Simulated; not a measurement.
# Na2C4Au2N4, r2SCAN: a self-consistent calculation at fixed positions

Program: an electronic-structure code (development build), plane waves with its own PAW datasets. The cell is a known structure type with other elements put in, then strained and with its atoms displaced. It was generated, and needn't be a real material.

## Input

Lengths are in Å, energies in eV and positions fractional. Keys for the starting density, mixing and convergence are left out.

```yaml
crystal:
  lattice:
    - [-0.103279, 3.87196, -0.020388]
    - [3.35684, -2.027456, 0.062919]
    - [0.345972, 0.07799, -17.739045]
  atoms:
    - { symbol: Na, position: [0.930929, 0.990206, 0.244829] }
    - { symbol: Na, position: [0.048173, 0.024143, 0.750723] }
    - { symbol: C, position: [0.841733, 0.400464, 0.88825] }
    - { symbol: C, position: [0.446109, 0.6099, 0.616476] }
    - { symbol: C, position: [0.198978, 0.632444, 0.108046] }
    - { symbol: C, position: [0.574037, 0.385956, 0.394141] }
    - { symbol: Au, position: [0.470864, 0.507024, 0.500416] }
    - { symbol: Au, position: [0.992468, 0.471027, 0.008231] }
    - { symbol: "N", position: [0.689378, 0.330736, 0.829596] }
    - { symbol: "N", position: [0.35928, 0.65721, 0.677317] }
    - { symbol: "N", position: [0.277709, 0.673962, 0.174004] }
    - { symbol: "N", position: [0.609629, 0.339759, 0.329899] }
kpoints:
  mp_grid: { grid: [6, 5, 1], shift: [0.0, 0.5, 0.0] }
magnetization:
  spin_polarized: false
scf:
  occupations: { method: fermi_dirac, width: 0.0841 }
  lower_state_search: "off"
hamiltonian:
  pseudopotentials: { kind: paw }
  xc: r2scan
basis:
  ecutwfc: 500
```

## Result

- Free energy: -31850.4318 eV per cell, -2654.2026 eV per atom (its zero depends on the PAW datasets)
- Energy extrapolated to zero smearing: -31850.4318 eV per cell
- Valence electrons: 92
- k-points at the start of the run: 16
- Spin: not polarised

Electrons near each atom are the smooth valence density's integral over a sphere (radii in Å: Na 1.40, C 1.06, Au 1.40, N 1.02). The spheres may overlap, only waves up to 11 Å⁻¹ are summed, and the values aren't ionic charges.

| Atom | Electrons |
|---|---|
| Na 1 | 8.20 |
| Na 2 | 8.21 |
| C 3 | 4.57 |
| C 4 | 4.54 |
| C 5 | 4.58 |
| C 6 | 4.58 |
| Au 7 | 17.90 |
| Au 8 | 17.98 |
| N 9 | 5.33 |
| N 10 | 5.31 |
| N 11 | 5.25 |
| N 12 | 5.30 |

Long-wave Fourier components of the smooth valence density, as the integral over the cell of the density times exp(-iG·r), in electrons:

| h k l | d, Å | Re | Im |
|---|---|---|---|
| 0 0 1 | 17.742 | 0.41 | -0.59 |
| 0 0 2 | 8.871 | 10.4 | -2.07 |
| 0 0 3 | 5.914 | -1.01 | -3.23 |
| 0 0 4 | 4.435 | 27.6 | -1.54 |
| 0 0 5 | 3.548 | 0.45 | -3.94 |
| 1 -1 0 | 3.419 | 3.84 | 5.28 |
| 1 -1 1 | 3.361 | -31.8 | 0.40 |
| 1 -1 -1 | 3.354 | -32.0 | -2.14 |
| 0 1 0 | 3.302 | -26.2 | -2.00 |
| 1 0 0 | 3.261 | 3.50 | -1.56 |
| 0 1 1 | 3.248 | 2.32 | -2.25 |
| 0 1 -1 | 3.244 | -0.90 | -2.28 |
| 1 0 1 | 3.213 | 33.0 | 2.08 |
| 1 0 -1 | 3.201 | 29.1 | 2.90 |

This state isn't known to be the ground state.
